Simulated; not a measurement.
# Ca2Al4, HSE06: a self-consistent calculation at fixed positions

Program: an electronic-structure code (development build), plane waves with its own PAW datasets. The cell is strained, with displaced atoms. It was generated, and needn't be a real material.

## Input

Lengths are in Å, energies in eV and positions fractional. Keys for the starting density, mixing and convergence are left out.

```yaml
crystal:
  lattice:
    - [-0.098674, 4.072735, 3.802242]
    - [3.867103, -0.139083, 3.842651]
    - [3.888261, 4.134301, -0.16024]
  atoms:
    - { symbol: Ca, position: [0.172985, 0.125082, 0.07078] }
    - { symbol: Ca, position: [0.866606, 0.897396, 0.858622] }
    - { symbol: Al, position: [0.497907, 0.503689, 0.519842] }
    - { symbol: Al, position: [0.986682, 0.534526, 0.514098] }
    - { symbol: Al, position: [0.471956, 0.528482, 0.990753] }
    - { symbol: Al, position: [0.504939, 0.961123, 0.501419] }
kpoints:
  mp_grid: { grid: [2, 2, 2], shift: [0, 0, 0] }
magnetization:
  spin_polarized: false
scf:
  occupations: { method: fermi_dirac }
hamiltonian:
  pseudopotentials: { kind: paw }
  xc: hse06
basis:
  ecutwfc: 420
```

## Result

The hybrid ran on the mesh above. Its free energy and density were then corrected to a 4×4×4 mesh, by adding the change that a PBE run showed between the two meshes.

- Free energy: -5787.7972 eV per cell, -964.6329 eV per atom (its zero depends on the PAW datasets)
- Valence electrons: 32
- k-points at the start of the run: 8
- Spin: not polarised

Electrons near each atom are the smooth valence density's integral over a sphere (radii in Å: Ca 1.40, Al 1.40). The spheres may overlap, only waves up to 11 Å⁻¹ are summed, and the values aren't ionic charges.

| Atom | Electrons |
|---|---|
| Ca 1 | 8.50 |
| Ca 2 | 8.49 |
| Al 3 | 2.11 |
| Al 4 | 2.07 |
| Al 5 | 2.10 |
| Al 6 | 2.14 |

Long-wave Fourier components of the smooth valence density, as the integral over the cell of the density times exp(-iG·r), in electrons:

| h k l | d, Å | Re | Im |
|---|---|---|---|
| 0 0 1 | 4.707 | 8.39 | 3.08 |
| 0 1 0 | 4.666 | 8.15 | 0.27 |
| 1 0 0 | 4.614 | 5.35 | -1.20 |
| 1 1 1 | 4.460 | -7.29 | -0.01 |
| 1 0 1 | 4.168 | -0.83 | -0.63 |
| 0 1 1 | 3.925 | 2.44 | -0.34 |
| 1 1 0 | 3.898 | -1.43 | 0.17 |
| 0 1 -1 | 2.921 | 10.3 | -3.16 |
| 1 -1 0 | 2.887 | 10.4 | -0.38 |
| 1 1 2 | 2.829 | -10.1 | -2.60 |
| 1 0 -1 | 2.810 | 9.39 | -3.45 |
| 2 1 1 | 2.778 | -10.2 | 0.74 |
| 1 2 1 | 2.723 | -10.1 | 0.70 |
| 1 -1 1 | 2.526 | 5.98 | 1.01 |

This state isn't known to be the ground state.
